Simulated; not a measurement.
# F6CrCs2, r2SCAN: a self-consistent calculation at fixed positions

Program: an electronic-structure code (development build), plane waves with its own PAW datasets. The cell is a slab in vacuum. It was generated, and needn't be a real material.

## Input

Lengths are in Å, energies in eV and positions fractional. Keys for the starting density, mixing and convergence are left out.

```yaml
crystal:
  lattice:
    - [6.410396, 0.0, 0.0]
    - [-0.072666, 6.512732, 0.0]
    - [0.0, 0.0, 15.40398]
  atoms:
    - { symbol: F, position: [0.093267, 0.292204, 0.057397] }
    - { symbol: F, position: [0.709857, 0.275174, 0.056742] }
    - { symbol: F, position: [0.709665, 0.909271, 0.058202] }
    - { symbol: F, position: [0.094468, 0.908207, 0.057987] }
    - { symbol: F, position: [0.884761, 0.110933, 0.167306] }
    - { symbol: F, position: [0.381308, 0.610037, 0.233284] }
    - { symbol: Cr, position: [0.899396, 0.102487, 0.059804] }
    - { symbol: Cs, position: [0.879336, 0.609717, 0.201052] }
    - { symbol: Cs, position: [0.392119, 0.110364, 0.20264] }
kpoints:
  mp_grid: { grid: [3, 3, 1], shift: [0.0, 0.5, 0.0] }
magnetization:
  spin_polarized: true
scf:
  occupations: { method: cold, width: 0.0455 }
hamiltonian:
  pseudopotentials: { kind: paw }
  xc: r2scan
basis:
  ecutwfc: 500
```

## Result

- Free energy: -19619.3946 eV per cell, -2179.9327 eV per atom (its zero depends on the PAW datasets)
- Energy extrapolated to zero smearing: -19619.3946 eV per cell
- Valence electrons: 74
- k-points at the start of the run: 5
- Spin: collinear
- Total spin moment of the cell: about 2.0 μB

Electrons near each atom are the smooth valence density's integral over a sphere (radii in Å: F 0.96, Cr 1.40, Cs 1.40). The spheres may overlap, only waves up to 11 Å⁻¹ are summed, and the values aren't ionic charges. The spin moments are the program's own, from other spheres that don't overlap.

| Atom | Electrons | Spin moment, μB |
|---|---|---|
| F 1 | 6.76 | 0.01 |
| F 2 | 6.81 | 0.02 |
| F 3 | 6.77 | 0.01 |
| F 4 | 6.74 | 0.01 |
| F 5 | 6.84 | 0.06 |
| F 6 | 6.66 | 0.00 |
| Cr 7 | 16.53 | 1.45 |
| Cs 8 | 6.67 | 0.00 |
| Cs 9 | 6.67 | 0.00 |

Long-wave Fourier components of the smooth valence density, as its integral over the cell times exp(-iG·r), in electrons:

| h k l | d, Å | Re | Im |
|---|---|---|---|
| 0 0 1 | 15.404 | 48.2 | -44.1 |
| 0 0 2 | 7.702 | 7.44 | -42.6 |
| 0 1 0 | 6.513 | 17.9 | -12.9 |
| 1 0 0 | 6.410 | 17.1 | 12.7 |
| 0 1 1 | 5.999 | 14.8 | -19.4 |
| 0 1 -1 | 5.999 | 22.7 | -8.07 |
| 1 0 1 | 5.918 | 22.1 | 8.31 |
| 1 0 -1 | 5.918 | 14.1 | 18.7 |
| 0 0 3 | 5.135 | -0.80 | -19.8 |
| 0 1 2 | 4.973 | 4.25 | -26.3 |
| 0 1 -2 | 4.973 | 26.3 | 3.67 |
| 1 0 2 | 4.927 | 26.2 | -3.51 |
| 1 0 -2 | 4.927 | 3.82 | 25.4 |
| 1 -1 0 | 4.594 | 3.99 | 16.7 |

This state isn't known to be the ground state.
